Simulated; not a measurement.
# V3ZnN, a composed functional: a self-consistent calculation at fixed positions

Program: an electronic-structure code (development build), plane waves with its own PAW datasets. The cell is a known structure type with other elements put in, at an estimated volume. It was generated, and needn't be a real material.

## Input

Lengths are in Å, energies in eV and positions fractional. Keys for the starting density, mixing and convergence are left out.

```yaml
crystal:
  lattice:
    - [3.92496155, 0.0, 0.0]
    - [0.0, 3.92496155, 0.0]
    - [0.0, 0.0, 3.92496155]
  atoms:
    - { symbol: V, position: [0.0, 0.5, 0.5], spin: 2.0 }
    - { symbol: V, position: [0.5, 0.0, 0.5], spin: 2.0 }
    - { symbol: V, position: [0.5, 0.5, 0.0], spin: 2.0 }
    - { symbol: Zn, position: [0.0, 0.0, 0.0] }
    - { symbol: "N", position: [0.5, 0.5, 0.5] }
kpoints:
  mp_grid: { grid: [5, 5, 5], shift: [0, 0, 0] }
magnetization:
  spin_polarized: true
scf:
  occupations: { method: fermi_dirac }
hamiltonian:
  pseudopotentials: { kind: paw }
  xc:
    exchange: pbe
    correlation: pbe
    exx: { coeff: 0.269, omega: 0.157 }
basis:
  ecutwfc: 420
```

## Result

- Free energy: -12438.6345 eV per cell, -2487.7269 eV per atom (its zero depends on the PAW datasets)
- Energy extrapolated to zero smearing: -12438.6105 eV per cell
- Valence electrons: 56
- k-points at the start of the run: 10
- Spin: collinear
- Total spin moment of the cell: about 1.9 μB

Electrons near each atom are the smooth valence density's integral over a sphere (radii in Å: V 1.40, Zn 1.40, N 1.02). The spheres may overlap, only waves up to 11 Å⁻¹ are summed, and the values aren't ionic charges. The spin moments are the program's own, from other spheres that don't overlap.

| Atom | Electrons | Spin moment, μB |
|---|---|---|
| V 1 | 12.69 | -1.37 |
| V 2 | 12.69 | 1.37 |
| V 3 | 12.69 | 1.37 |
| Zn 4 | 11.60 | -0.03 |
| N 5 | 5.34 | -0.03 |

Long-wave Fourier components of the smooth valence density, as its integral over the cell times exp(-iG·r), in electrons:

| h k l | d, Å | Re | Im |
|---|---|---|---|
| 0 0 1 | 3.925 | -4.14 | 0.00 |
| 0 1 0 | 3.925 | -4.14 | 0.00 |
| 1 0 0 | 3.925 | -4.12 | 0.00 |
| 0 1 1 | 2.775 | 3.46 | 0.00 |
| 0 1 -1 | 2.775 | 3.36 | 0.00 |
| 1 0 1 | 2.775 | 3.41 | 0.00 |
| 1 0 -1 | 2.775 | 3.41 | 0.00 |
| 1 1 0 | 2.775 | 3.41 | 0.00 |
| 1 -1 0 | 2.775 | 3.41 | 0.00 |
| 1 1 1 | 2.266 | 23.9 | 0.00 |
| 1 1 -1 | 2.266 | 24.0 | 0.00 |
| 1 -1 1 | 2.266 | 24.0 | 0.00 |
| 1 -1 -1 | 2.266 | 23.9 | 0.00 |
| 0 0 2 | 1.962 | 25.1 | 0.00 |

This state isn't known to be the ground state.
